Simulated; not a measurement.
# H4Ho2, r2SCAN +U: a self-consistent calculation at fixed positions

Program: an electronic-structure code (development build), plane waves with its own PAW datasets. The cell is a known structure type with other elements put in, at an estimated volume. It was generated, and needn't be a real material. It carries a charge of -1 e.

## Input

Lengths are in Å, energies in eV and positions fractional. Keys for the starting density, mixing and convergence are left out.

```yaml
crystal:
  lattice:
    - [3.80450929, 0.0, 0.0]
    - [0.0, 3.80450929, 0.0]
    - [0.0, 0.0, 5.48895231]
  atoms:
    - { symbol: H, position: [0.0, 0.5, 0.0484] }
    - { symbol: H, position: [0.0, 0.5, 0.5484] }
    - { symbol: H, position: [0.5, 0.0, 0.4516] }
    - { symbol: H, position: [0.5, 0.0, 0.9516] }
    - { symbol: Ho, position: [0.0, 0.0, 0.0], spin: 4.0 }
    - { symbol: Ho, position: [0.5, 0.5, 0.5], spin: 4.0 }
kpoints:
  mp_grid: { grid: [5, 5, 4], shift: [0.5, 0.5, 0.5] }
magnetization:
  spin_polarized: true
scf:
  occupations: { method: fermi_dirac }
hamiltonian:
  pseudopotentials: { kind: paw }
  xc: r2scan
  hubbard:
    projectors: all-electron-ortho-atomic
    sites: [{ species: Ho, l: f, u_eff: 2.28 }]
total_charge: -1
basis:
  ecutwfc: 500
```

## Result

- Free energy: -22717.3541 eV per cell, -3786.2257 eV per atom (its zero depends on the PAW datasets)
- Energy extrapolated to zero smearing: -22717.3185 eV per cell
- Valence electrons: 47
- k-points at the start of the run: 50 (the crystal's symmetry wasn't imposed)
- Spin: collinear
- Total spin moment of the cell: about 9.4 μB

Electrons near each atom are the smooth valence density's integral over a sphere (radii in Å: H 0.66, Ho 1.40). The spheres may overlap, only waves up to 11 Å⁻¹ are summed, and the values aren't ionic charges. The spin moments are the program's own, from other spheres that don't overlap.

| Atom | Electrons | Spin moment, μB |
|---|---|---|
| H 1 | 0.75 | 0.01 |
| H 2 | 0.75 | 0.01 |
| H 3 | 0.75 | 0.01 |
| H 4 | 0.75 | 0.01 |
| Ho 5 | 19.10 | 3.92 |
| Ho 6 | 19.10 | 3.92 |

Long-wave Fourier components of the smooth valence density, as the integral over the cell of the density times exp(-iG·r), in electrons:

| h k l | d, Å | Re | Im |
|---|---|---|---|
| 0 1 1 | 3.127 | 27.5 | 0.00 |
| 0 1 -1 | 3.127 | 27.5 | 0.00 |
| 1 0 1 | 3.127 | 27.5 | 0.00 |
| 1 0 -1 | 3.127 | 27.5 | 0.00 |
| 0 0 2 | 2.744 | 27.8 | 0.00 |
| 1 1 0 | 2.690 | 21.8 | 0.00 |
| 1 -1 0 | 2.690 | 21.8 | 0.00 |
| 0 1 2 | 2.226 | 0.00 | 1.38 |
| 0 1 -2 | 2.226 | 0.00 | -1.38 |
| 1 0 2 | 2.226 | 0.00 | -1.38 |
| 1 0 -2 | 2.226 | 0.00 | 1.38 |
| 1 1 2 | 1.921 | 16.2 | 0.00 |
| 1 1 -2 | 1.921 | 16.2 | 0.00 |
| 1 -1 2 | 1.921 | 16.2 | 0.00 |

This state isn't known to be the ground state. An open f shell has many self-consistent states, and a run often ends in a higher one.
